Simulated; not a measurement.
# PtMn, a composed functional: a self-consistent calculation at fixed positions

Program: an electronic-structure code (development build), plane waves with its own PAW datasets. The cell is a known structure type with other elements put in, at an estimated volume. It was generated, and needn't be a real material.

## Input

Lengths are in Å, energies in eV and positions fractional. Keys for the starting density, mixing and convergence are left out.

```yaml
crystal:
  lattice:
    - [3.170309, 0.0, 0.0]
    - [0.0, 3.170309, 0.0]
    - [0.0, 0.0, 3.170309]
  atoms:
    - { symbol: Pt, position: [0.0, 0.0, 0.0] }
    - { symbol: Mn, position: [0.5, 0.5, 0.5], spin: 4.5 }
kpoints:
  mp_grid: { grid: [6, 6, 6], shift: [0, 0, 0] }
magnetization:
  spin_polarized: true
scf:
  occupations: { method: fermi_dirac }
hamiltonian:
  pseudopotentials: { kind: paw }
  xc: { exchange: pbe, correlation: pbe, exx: { coeff: 0.447 } }
basis:
  ecutwfc: 420
```

## Result

- Free energy: -16422.1694 eV per cell, -8211.0847 eV per atom (its zero depends on the PAW datasets)
- Energy extrapolated to zero smearing: -16422.1685 eV per cell
- Valence electrons: 33
- k-points at the start of the run: 20
- Spin: collinear
- Total spin moment of the cell: about 4.9 μB

Electrons near each atom are the smooth valence density's integral over a sphere (radii in Å: Pt 1.40, Mn 1.40). The spheres may overlap, only waves up to 11 Å⁻¹ are summed, and the values aren't ionic charges. The spin moments are the program's own, from other spheres that don't overlap.

| Atom | Electrons | Spin moment, μB |
|---|---|---|
| Pt 1 | 17.00 | 0.52 |
| Mn 2 | 14.15 | 4.41 |

Long-wave Fourier components of the smooth valence density, as its integral over the cell times exp(-iG·r), in electrons:

| h k l | d, Å | Re | Im |
|---|---|---|---|
| 0 0 1 | 3.170 | 0.77 | 0.00 |
| 0 1 0 | 3.170 | 0.77 | 0.00 |
| 1 0 0 | 3.170 | 0.77 | 0.00 |
| 0 1 1 | 2.242 | 16.0 | 0.00 |
| 0 1 -1 | 2.242 | 16.0 | 0.00 |
| 1 0 1 | 2.242 | 16.0 | 0.00 |
| 1 0 -1 | 2.242 | 16.0 | 0.00 |
| 1 1 0 | 2.242 | 16.0 | 0.00 |
| 1 -1 0 | 2.242 | 16.0 | 0.00 |
| 1 1 1 | 1.830 | -1.53 | 0.00 |
| 1 1 -1 | 1.830 | -1.53 | 0.00 |
| 1 -1 1 | 1.830 | -1.53 | 0.00 |
| 1 -1 -1 | 1.830 | -1.53 | 0.00 |
| 0 0 2 | 1.585 | 9.61 | 0.00 |

This state isn't known to be the ground state.
